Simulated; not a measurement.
# Ba2F2Zn2Sb2, a composed functional: a self-consistent calculation at fixed positions

Program: an electronic-structure code (development build), plane waves with its own PAW datasets. The cell is strained, with displaced atoms. It was generated, and needn't be a real material.

## Input

Lengths are in Å, energies in eV and positions fractional. Keys for the starting density, mixing and convergence are left out.

```yaml
crystal:
  lattice:
    - [4.472289, 0.000419, 0.172401]
    - [0.000419, 4.568865, -0.023256]
    - [0.379847, -0.05124, 9.881832]
  atoms:
    - { symbol: Ba, position: [0.730917, 0.747416, 0.361613] }
    - { symbol: Ba, position: [0.255469, 0.237629, 0.646767] }
    - { symbol: F, position: [0.221653, 0.751851, 0.511009] }
    - { symbol: F, position: [0.724957, 0.242882, 0.498822] }
    - { symbol: Zn, position: [0.247834, 0.736233, 0.006621] }
    - { symbol: Zn, position: [0.750143, 0.247207, 0.997582] }
    - { symbol: Sb, position: [0.26759, 0.257634, 0.151341] }
    - { symbol: Sb, position: [0.741462, 0.739037, 0.843035] }
kpoints:
  mp_grid: { grid: [3, 3, 1], shift: [0, 0, 0] }
magnetization:
  spin_polarized: false
scf:
  occupations: { method: fermi_dirac }
hamiltonian:
  pseudopotentials: { kind: paw }
  xc:
    exchange: pbe
    correlation: pbe
    exx: [{ coeff: 0.168, omega: 1.194 }, { coeff: 0.094 }]
basis:
  ecutwfc: 420
```

## Result

The hybrid ran on the mesh above. Its free energy and density were then corrected to a 4×4×2 mesh, by adding the change that a PBE run showed between the two meshes.

- Free energy: -33140.8931 eV per cell, -4142.6116 eV per atom (its zero depends on the PAW datasets)
- Valence electrons: 88
- k-points at the start of the run: 5
- Spin: not polarised

Electrons near each atom are the smooth valence density's integral over a sphere (radii in Å: Ba 1.40, F 0.96, Zn 1.40, Sb 1.40). The spheres may overlap, only waves up to 11 Å⁻¹ are summed, and the values aren't ionic charges.

| Atom | Electrons |
|---|---|
| Ba 1 | 7.34 |
| Ba 2 | 7.36 |
| F 3 | 6.73 |
| F 4 | 6.73 |
| Zn 5 | 11.21 |
| Zn 6 | 11.22 |
| Sb 7 | 13.26 |
| Sb 8 | 13.23 |

Long-wave Fourier components of the smooth valence density, as its integral over the cell times exp(-iG·r), in electrons:

| h k l | d, Å | Re | Im |
|---|---|---|---|
| 0 0 1 | 9.860 | 14.4 | 0.71 |
| 0 0 2 | 4.930 | 21.9 | -1.51 |
| 0 1 0 | 4.569 | -1.35 | -0.03 |
| 1 0 0 | 4.462 | -2.48 | 0.02 |
| 1 0 1 | 4.188 | -10.6 | 0.43 |
| 0 1 -1 | 4.162 | 8.04 | -0.83 |
| 0 1 1 | 4.129 | -12.0 | -0.35 |
| 1 0 -1 | 3.953 | 9.51 | -1.39 |
| 1 0 2 | 3.443 | -27.8 | -0.10 |
| 0 1 -2 | 3.368 | 24.4 | 0.18 |
| 0 1 2 | 3.334 | -24.0 | -0.79 |
| 0 0 3 | 3.287 | -5.28 | -1.18 |
| 1 1 0 | 3.193 | 2.50 | 2.78 |
| 1 -1 0 | 3.191 | -2.40 | -1.69 |

This state isn't known to be the ground state.
